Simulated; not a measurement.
# F6CdPd, PBEsol: a self-consistent calculation at fixed positions

Program: an electronic-structure code (development build), plane waves with its own PAW datasets. The cell is strained, with displaced atoms. It was generated, and needn't be a real material.

## Input

Lengths are in Å, energies in eV and positions fractional. Keys for the starting density, mixing and convergence are left out.

```yaml
crystal:
  lattice:
    - [4.975263, 0.006091, -0.006795]
    - [-2.482357, 4.29952, -0.033226]
    - [-2.49229, 1.391213, 4.716141]
  atoms:
    - { symbol: F, position: [0.218363, 0.082716, 0.699039] }
    - { symbol: F, position: [0.93337, 0.445716, 0.732585] }
    - { symbol: F, position: [0.575555, 0.787811, 0.738101] }
    - { symbol: F, position: [0.827422, 0.929989, 0.353818] }
    - { symbol: F, position: [0.091282, 0.60534, 0.20238] }
    - { symbol: F, position: [0.403546, 0.202423, 0.240564] }
    - { symbol: Cd, position: [0.454566, 0.560312, 0.473342] }
    - { symbol: Pd, position: [0.97329, 0.000444, 0.019355] }
kpoints:
  mp_grid: { grid: [5, 4, 4], shift: [0.0, 0.5, 0.0] }
magnetization:
  spin_polarized: false
scf:
  occupations: { method: gaussian, width: 0.055 }
  lower_state_search: "off"
hamiltonian:
  pseudopotentials: { kind: paw }
  xc: pbesol
basis:
  ecutwfc: 420
```

## Result

- Free energy: -19885.6239 eV per cell, -2485.7030 eV per atom (its zero depends on the PAW datasets)
- Energy extrapolated to zero smearing: -19885.6239 eV per cell
- Valence electrons: 80
- k-points at the start of the run: 40
- Spin: not polarised

Electrons near each atom are the smooth valence density's integral over a sphere (radii in Å: F 0.96, Cd 1.40, Pd 1.40). The spheres may overlap, only waves up to 11 Å⁻¹ are summed, and the values aren't ionic charges.

| Atom | Electrons |
|---|---|
| F 1 | 6.57 |
| F 2 | 6.57 |
| F 3 | 6.72 |
| F 4 | 6.65 |
| F 5 | 6.79 |
| F 6 | 6.64 |
| Cd 7 | 19.52 |
| Pd 8 | 17.25 |

Long-wave Fourier components of the smooth valence density, as its integral over the cell times exp(-iG·r), in electrons:

| h k l | d, Å | Re | Im |
|---|---|---|---|
| 0 0 1 | 4.724 | -6.66 | -3.21 |
| 0 1 0 | 4.136 | 2.56 | 7.14 |
| 1 0 0 | 4.112 | 2.71 | -4.27 |
| 1 -1 -1 | 4.110 | -1.57 | -4.51 |
| 1 0 -1 | 3.701 | 28.1 | 3.36 |
| 1 -1 0 | 3.688 | 24.5 | 9.66 |
| 0 1 1 | 3.650 | 20.6 | -5.63 |
| 0 1 -1 | 2.758 | 17.4 | -4.63 |
| 1 -1 -2 | 2.727 | 29.6 | 5.68 |
| 1 0 1 | 2.723 | 19.2 | 2.64 |
| 2 -1 -1 | 2.488 | -0.83 | 13.8 |
| 1 1 0 | 2.487 | 7.84 | 1.30 |
| 1 -2 -1 | 2.482 | 6.23 | 11.0 |
| 1 0 -2 | 2.381 | 4.10 | 8.08 |

This state isn't known to be the ground state.
